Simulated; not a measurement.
# Mg3I6, a composed functional: a self-consistent calculation at fixed positions

Program: an electronic-structure code (development build), plane waves with its own PAW datasets. The cell is a slab in vacuum. It was generated, and needn't be a real material.

## Input

Lengths are in Å, energies in eV and positions fractional. Keys for the starting density, mixing and convergence are left out.

```yaml
crystal:
  lattice:
    - [6.88, 0.0, 0.0]
    - [-0.017193, -4.011075, 0.0]
    - [0.0, 0.0, 20.78086]
  atoms:
    - { symbol: Mg, position: [0.004846, 0.932189, 0.028457] }
    - { symbol: Mg, position: [0.004887, 0.438206, 0.196476] }
    - { symbol: Mg, position: [0.012537, 0.967526, 0.367977] }
    - { symbol: I, position: [0.24505, 0.41455, 0.082858] }
    - { symbol: I, position: [0.258665, 0.960803, 0.256706] }
    - { symbol: I, position: [0.26544, 0.452883, 0.421714] }
    - { symbol: I, position: [0.743823, 0.956021, 0.144047] }
    - { symbol: I, position: [0.760684, 0.449829, 0.30675] }
    - { symbol: I, position: [0.765984, 0.975375, 0.47887] }
kpoints:
  mp_grid: { grid: [3, 5, 1], shift: [0.5, 0.5, 0.0] }
magnetization:
  spin_polarized: false
scf:
  occupations: { method: gaussian, width: 0.2107 }
  lower_state_search: "off"
hamiltonian:
  pseudopotentials: { kind: paw }
  xc: { exchange: r2scan, correlation: pbe }
basis:
  ecutwfc: 500
```

## Result

- Free energy: -50952.2575 eV per cell, -5661.3619 eV per atom (its zero depends on the PAW datasets)
- Energy extrapolated to zero smearing: -50952.2062 eV per cell
- Valence electrons: 132
- k-points at the start of the run: 8
- Spin: not polarised

Electrons near each atom are the smooth valence density's integral over a sphere (radii in Å: Mg 1.40, I 1.40). The spheres may overlap, only waves up to 11 Å⁻¹ are summed, and the values aren't ionic charges.

| Atom | Electrons |
|---|---|
| Mg 1 | 8.65 |
| Mg 2 | 8.79 |
| Mg 3 | 8.80 |
| I 4 | 15.16 |
| I 5 | 15.16 |
| I 6 | 15.12 |
| I 7 | 15.15 |
| I 8 | 15.17 |
| I 9 | 15.00 |

Long-wave Fourier components of the smooth valence density, as its integral over the cell times exp(-iG·r), in electrons:

| h k l | d, Å | Re | Im |
|---|---|---|---|
| 0 0 1 | 20.781 | -6.98 | -82.6 |
| 0 0 2 | 10.390 | 1.14 | 0.21 |
| 0 0 3 | 6.927 | -6.73 | -25.4 |
| 1 0 0 | 6.880 | 27.1 | -1.27 |
| 1 0 1 | 6.531 | 2.62 | -25.7 |
| 1 0 -1 | 6.531 | 7.68 | 6.22 |
| 1 0 2 | 5.736 | 3.57 | -1.26 |
| 1 0 -2 | 5.736 | -0.46 | -1.40 |
| 0 0 4 | 5.195 | 3.09 | -0.81 |
| 1 0 3 | 4.881 | -3.06 | -18.6 |
| 1 0 -3 | 4.881 | 16.4 | -9.49 |
| 0 0 5 | 4.156 | -11.4 | -18.3 |
| 1 0 4 | 4.146 | -0.03 | -0.37 |
| 1 0 -4 | 4.146 | 2.43 | 1.05 |

This state isn't known to be the ground state.
